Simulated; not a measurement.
# Ca, a composed functional: a self-consistent calculation at fixed positions

Program: an electronic-structure code (development build), plane waves with its own PAW datasets. The system is an isolated atom, molecule or cluster in a periodic box.

## Input

Lengths are in Å, energies in eV and positions fractional. Keys for the starting density, mixing and convergence are left out.

```yaml
crystal:
  lattice:
    - [9.511178, 0.0, 0.0]
    - [0.0, 11.3278, 0.0]
    - [0.0, 0.0, 11.686768]
  atoms:
    - { symbol: Ca, position: [0.439867, 0.489676, 0.03104] }
kpoints:
  mp_grid: { grid: [1, 1, 1], shift: [0.0, 0.0, 0.0] }
magnetization:
  spin_polarized: false
scf:
  occupations: { method: gaussian, width: 0.2378 }
  lower_state_search: "off"
hamiltonian:
  pseudopotentials: { kind: paw }
  xc:
    exchange: { pbe: { weight: 1.0, kappa: 1.226, mu: 0.191 } }
    correlation: lda
basis:
  ecutwfc: 420
```

## Result

- Free energy: -1831.7619 eV per cell, -1831.7619 eV per atom (its zero depends on the PAW datasets)
- Energy extrapolated to zero smearing: -1831.7619 eV per cell
- Valence electrons: 10
- k-points at the start of the run: 1
- Spin: not polarised

Electrons near each atom are the smooth valence density's integral over a sphere (radii in Å: Ca 1.40). The spheres may overlap, only waves up to 11 Å⁻¹ are summed, and the values aren't ionic charges.

| Atom | Electrons |
|---|---|
| Ca 1 | 8.21 |

Long-wave Fourier components of the smooth valence density, as its integral over the cell times exp(-iG·r), in electrons:

| h k l | d, Å | Re | Im |
|---|---|---|---|
| 0 0 1 | 11.687 | 9.19 | -1.82 |
| 0 1 0 | 11.328 | -9.31 | -0.60 |
| 1 0 0 | 9.511 | -8.42 | -3.34 |
| 0 1 1 | 8.134 | -8.72 | 1.14 |
| 0 1 -1 | 8.134 | -8.50 | -2.26 |
| 1 0 1 | 7.377 | -8.44 | -1.56 |
| 1 0 -1 | 7.377 | -7.21 | -4.65 |
| 1 1 0 | 7.284 | 7.73 | 3.66 |
| 1 -1 0 | 7.284 | 8.13 | 2.63 |
| 1 1 1 | 6.182 | 7.89 | 2.00 |
| 1 1 -1 | 6.182 | 6.54 | 4.84 |
| 1 -1 1 | 6.182 | 8.08 | 0.96 |
| 1 -1 -1 | 6.182 | 7.11 | 3.96 |
| 0 0 2 | 5.843 | 7.39 | -3.04 |

This state isn't known to be the ground state.
